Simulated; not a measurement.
# Rh2Sn, a composed functional: a self-consistent calculation at fixed positions

Program: an electronic-structure code (development build), plane waves with its own PAW datasets. The cell is a crystal's, with a point defect. It was generated, and needn't be a real material.

## Input

Lengths are in Å, energies in eV and positions fractional. Keys for the starting density, mixing and convergence are left out.

```yaml
crystal:
  lattice:
    - [3.289862, 0.004154, -3.286416]
    - [0.001156, 3.286107, -0.002999]
    - [3.29103, -0.001843, 3.287584]
  atoms:
    - { symbol: Rh, position: [0.967628, 0.492615, 0.50042] }
    - { symbol: Rh, position: [0.498623, 0.573741, 0.024462] }
    - { symbol: Sn, position: [0.982822, 0.989949, 0.990811] }
kpoints:
  mp_grid: { grid: [4, 6, 4], shift: [0.5, 0.0, 0.5] }
magnetization:
  spin_polarized: false
scf:
  occupations: { method: gaussian, width: 0.1793 }
  lower_state_search: "off"
hamiltonian:
  pseudopotentials: { kind: paw }
  xc: { exchange: r2scan, correlation: pbesol }
basis:
  ecutwfc: 500
```

## Result

- Free energy: -18892.4689 eV per cell, -6297.4896 eV per atom (its zero depends on the PAW datasets)
- Energy extrapolated to zero smearing: -18892.4442 eV per cell
- Valence electrons: 48
- k-points at the start of the run: 48
- Spin: not polarised

Electrons near each atom are the smooth valence density's integral over a sphere (radii in Å: Rh 1.40, Sn 1.40). The spheres may overlap, only waves up to 11 Å⁻¹ are summed, and the values aren't ionic charges.

| Atom | Electrons |
|---|---|
| Rh 1 | 15.93 |
| Rh 2 | 15.96 |
| Sn 3 | 12.25 |

Long-wave Fourier components of the smooth valence density, as the integral over the cell of the density times exp(-iG·r), in electrons:

| h k l | d, Å | Re | Im |
|---|---|---|---|
| 0 0 1 | 4.652 | 10.5 | -1.45 |
| 1 0 0 | 4.650 | 10.4 | 3.85 |
| 1 0 1 | 3.290 | -14.0 | 0.83 |
| 1 0 -1 | 3.287 | -13.9 | -3.75 |
| 0 1 0 | 3.286 | -13.0 | 5.19 |
| 1 1 0 | 2.686 | 6.48 | -5.41 |
| 0 1 -1 | 2.685 | 7.74 | 3.50 |
| 0 1 1 | 2.683 | 9.00 | 6.94 |
| 1 -1 0 | 2.681 | 6.33 | 3.17 |
| 1 1 -1 | 2.326 | 22.2 | 0.32 |
| 1 1 1 | 2.326 | 20.9 | -1.29 |
| 0 0 2 | 2.326 | 22.4 | -1.83 |
| 2 0 0 | 2.325 | 22.0 | 4.75 |
| 1 -1 1 | 2.324 | 22.3 | 4.51 |

This state isn't known to be the ground state.
